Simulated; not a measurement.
# K2CaC2O6, revPBE: a self-consistent calculation at fixed positions

Program: an electronic-structure code (development build), plane waves with its own PAW datasets. The cell matches entry 9009292 of the Crystallography Open Database, at 1.005 times its volume per atom.

## Input

Lengths are in Å, energies in eV and positions fractional. Keys for the starting density, mixing and convergence are left out.

```yaml
crystal:
  lattice:
    - [5.396357, 0.0, 0.0]
    - [-2.698178, 4.673383, 0.0]
    - [-2.698178, 1.557791, 6.063844]
  atoms:
    - { symbol: K, position: [0.20909, 0.79091, 0.62727] }
    - { symbol: K, position: [0.79091, 0.20909, 0.37273] }
    - { symbol: Ca, position: [0.0, 0.0, 0.0] }
    - { symbol: C, position: [0.58945, 0.41055, 0.76835] }
    - { symbol: C, position: [0.41055, 0.58945, 0.23165] }
    - { symbol: O, position: [0.72499, 0.27501, 0.76208] }
    - { symbol: O, position: [0.72499, 0.6879, 0.76208] }
    - { symbol: O, position: [0.3121, 0.27501, 0.76208] }
    - { symbol: O, position: [0.27501, 0.72499, 0.23792] }
    - { symbol: O, position: [0.6879, 0.72499, 0.23792] }
    - { symbol: O, position: [0.27501, 0.3121, 0.23792] }
kpoints:
  mp_grid: { grid: [4, 4, 3], shift: [0.5, 0.5, 0.5] }
magnetization:
  spin_polarized: false
scf:
  occupations: { method: fermi_dirac }
  lower_state_search: "off"
hamiltonian:
  pseudopotentials: { kind: paw }
  xc: revpbe
basis:
  ecutwfc: 420
```

## Result

- Free energy: -8824.9506 eV per cell, -802.2682 eV per atom (its zero depends on the PAW datasets)
- Energy extrapolated to zero smearing: -8824.9506 eV per cell
- Valence electrons: 72
- k-points at the start of the run: 16
- Spin: not polarised

Electrons near each atom are the smooth valence density's integral over a sphere (radii in Å: K 1.40, Ca 1.40, C 1.06, O 0.95). The spheres may overlap, only waves up to 11 Å⁻¹ are summed, and the values aren't ionic charges.

| Atom | Electrons |
|---|---|
| K 1 | 7.86 |
| K 2 | 7.86 |
| Ca 3 | 8.57 |
| C 4 | 5.97 |
| C 5 | 5.97 |
| O 6 | 5.98 |
| O 7 | 5.98 |
| O 8 | 5.98 |
| O 9 | 5.98 |
| O 10 | 5.98 |
| O 11 | 5.98 |

Long-wave Fourier components of the smooth valence density, as its integral over the cell times exp(-iG·r), in electrons:

| h k l | d, Å | Re | Im |
|---|---|---|---|
| 0 0 1 | 6.064 | 1.13 | 0.00 |
| 1 -1 -1 | 4.526 | -1.46 | 0.00 |
| 0 1 0 | 4.526 | -1.46 | 0.00 |
| 1 0 0 | 4.526 | -1.46 | 0.00 |
| 0 1 1 | 4.157 | 8.66 | 0.00 |
| 1 0 -1 | 4.157 | 8.66 | 0.00 |
| 1 -1 0 | 4.157 | 8.66 | 0.00 |
| 1 0 1 | 3.259 | -1.49 | 0.00 |
| 1 -1 -2 | 3.259 | -1.49 | 0.00 |
| 0 1 -1 | 3.259 | -1.49 | 0.00 |
| 0 0 2 | 3.032 | -25.7 | 0.00 |
| 0 1 2 | 2.871 | 25.8 | 0.00 |
| 1 0 -2 | 2.871 | 25.8 | 0.00 |
| 1 -1 1 | 2.871 | 25.8 | 0.00 |

This state isn't known to be the ground state.
